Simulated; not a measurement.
# RbO8PtSe2, r2SCAN: a self-consistent calculation at fixed positions

Program: an electronic-structure code (development build), plane waves with its own PAW datasets. The cell is a known structure type with other elements put in, then strained and with its atoms displaced. It was generated, and needn't be a real material.

## Input

Lengths are in Å, energies in eV and positions fractional. Keys for the starting density, mixing and convergence are left out.

```yaml
crystal:
  lattice:
    - [0.01365, 5.345948, 0.028709]
    - [5.375976, -2.658889, -0.042467]
    - [3.320939, -0.027757, -6.746607]
  atoms:
    - { symbol: Rb, position: [0.508131, 0.002233, 0.504655] }
    - { symbol: O, position: [0.679041, 0.350038, 0.071295] }
    - { symbol: O, position: [0.331268, 0.655168, 0.923794] }
    - { symbol: Pt, position: [0.985551, 0.992015, 0.004899] }
    - { symbol: O, position: [0.374668, 0.238171, 0.78842] }
    - { symbol: O, position: [0.134163, 0.771158, 0.206975] }
    - { symbol: O, position: [0.623881, 0.764201, 0.211178] }
    - { symbol: O, position: [0.863522, 0.236991, 0.792466] }
    - { symbol: Se, position: [0.692338, 0.39555, 0.838071] }
    - { symbol: Se, position: [0.294048, 0.597753, 0.158603] }
    - { symbol: O, position: [0.859248, 0.706559, 0.669837] }
    - { symbol: O, position: [0.143964, 0.290773, 0.329769] }
kpoints:
  mp_grid: { grid: [4, 4, 3], shift: [0.5, 0.5, 0.5] }
magnetization:
  spin_polarized: false
scf:
  occupations: { method: fermi_dirac }
  lower_state_search: "off"
hamiltonian:
  pseudopotentials: { kind: paw }
  xc: r2scan
basis:
  ecutwfc: 500
```

## Result

- Free energy: -31308.0929 eV per cell, -2609.0077 eV per atom (its zero depends on the PAW datasets)
- Energy extrapolated to zero smearing: -31308.0104 eV per cell
- Valence electrons: 107
- k-points at the start of the run: 24
- Spin: not polarised

Electrons near each atom are the smooth valence density's integral over a sphere (radii in Å: Rb 1.40, O 0.95, Pt 1.40, Se 1.40). The spheres may overlap, only waves up to 11 Å⁻¹ are summed, and the values aren't ionic charges.

| Atom | Electrons |
|---|---|
| Rb 1 | 7.44 |
| O 2 | 5.73 |
| O 3 | 5.73 |
| Pt 4 | 16.96 |
| O 5 | 5.77 |
| O 6 | 5.72 |
| O 7 | 5.73 |
| O 8 | 5.76 |
| Se 9 | 18.16 |
| Se 10 | 17.85 |
| O 11 | 5.82 |
| O 12 | 5.83 |

Long-wave Fourier components of the smooth valence density, as its integral over the cell times exp(-iG·r), in electrons:

| h k l | d, Å | Re | Im |
|---|---|---|---|
| 0 0 1 | 6.729 | 34.2 | 0.07 |
| 0 1 1 | 5.154 | 13.8 | 0.21 |
| 0 1 0 | 4.817 | -7.35 | 0.23 |
| 1 0 0 | 4.693 | 1.08 | 1.40 |
| 1 -1 0 | 4.656 | 1.00 | 0.41 |
| 1 -1 -1 | 4.309 | -16.0 | 0.96 |
| 1 0 1 | 4.291 | -15.7 | -0.85 |
| 0 1 2 | 3.619 | 45.1 | 0.21 |
| 1 0 -1 | 3.521 | 27.8 | 2.18 |
| 1 -1 1 | 3.480 | 27.8 | 0.01 |
| 0 0 2 | 3.364 | -8.93 | -1.10 |
| 0 1 -1 | 3.284 | -23.3 | 1.07 |
| 1 -1 -2 | 3.075 | -1.37 | 0.96 |
| 1 0 2 | 3.051 | -1.78 | -0.23 |

This state isn't known to be the ground state.
